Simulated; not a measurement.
# NaHgCl3, PBE: a self-consistent calculation at fixed positions

Program: an electronic-structure code (development build), plane waves with its own PAW datasets. The cell is a known structure type with other elements put in, at an estimated volume. It was generated, and needn't be a real material.

## Input

Lengths are in Å, energies in eV and positions fractional. Keys for the starting density, mixing and convergence are left out.

```yaml
crystal:
  lattice:
    - [5.181533, 0.0, 0.0]
    - [0.0, 5.181533, 0.0]
    - [0.0, 0.0, 5.181533]
  atoms:
    - { symbol: Na, position: [0.0, 0.0, 0.0] }
    - { symbol: Hg, position: [0.5, 0.5, 0.5] }
    - { symbol: Cl, position: [0.0, 0.5, 0.5] }
    - { symbol: Cl, position: [0.5, 0.0, 0.5] }
    - { symbol: Cl, position: [0.5, 0.5, 0.0] }
kpoints:
  mp_grid: { grid: [4, 4, 4], shift: [0.0, 0.0, 0.0] }
magnetization:
  spin_polarized: false
scf:
  occupations: { method: cold, width: 0.0582 }
  lower_state_search: "off"
hamiltonian:
  pseudopotentials: { kind: paw }
  xc: pbe
basis:
  ecutwfc: 420
```

## Result

- Free energy: -18542.8126 eV per cell, -3708.5625 eV per atom (its zero depends on the PAW datasets)
- Energy extrapolated to zero smearing: -18542.8127 eV per cell
- Valence electrons: 50
- k-points at the start of the run: 10
- Spin: not polarised

Electrons near each atom are the smooth valence density's integral over a sphere (radii in Å: Na 1.40, Hg 1.40, Cl 1.28). The spheres may overlap, only waves up to 11 Å⁻¹ are summed, and the values aren't ionic charges.

| Atom | Electrons |
|---|---|
| Na 1 | 8.02 |
| Hg 2 | 18.51 |
| Cl 3 | 6.22 |
| Cl 4 | 6.22 |
| Cl 5 | 6.22 |

Long-wave Fourier components of the smooth valence density, as its integral over the cell times exp(-iG·r), in electrons:

| h k l | d, Å | Re | Im |
|---|---|---|---|
| 0 0 1 | 5.181 | -14.6 | 0.00 |
| 0 1 0 | 5.181 | -14.6 | 0.00 |
| 1 0 0 | 5.181 | -14.6 | 0.00 |
| 0 1 1 | 3.664 | 16.8 | 0.00 |
| 0 1 -1 | 3.664 | 16.8 | 0.00 |
| 1 0 1 | 3.664 | 16.8 | 0.00 |
| 1 0 -1 | 3.664 | 16.8 | 0.00 |
| 1 1 0 | 3.664 | 16.8 | 0.00 |
| 1 -1 0 | 3.664 | 16.8 | 0.00 |
| 1 1 1 | 2.992 | 4.66 | 0.00 |
| 1 1 -1 | 2.992 | 4.66 | 0.00 |
| 1 -1 1 | 2.992 | 4.66 | 0.00 |
| 1 -1 -1 | 2.992 | 4.66 | 0.00 |
| 0 0 2 | 2.591 | 25.4 | 0.00 |

This state isn't known to be the ground state.
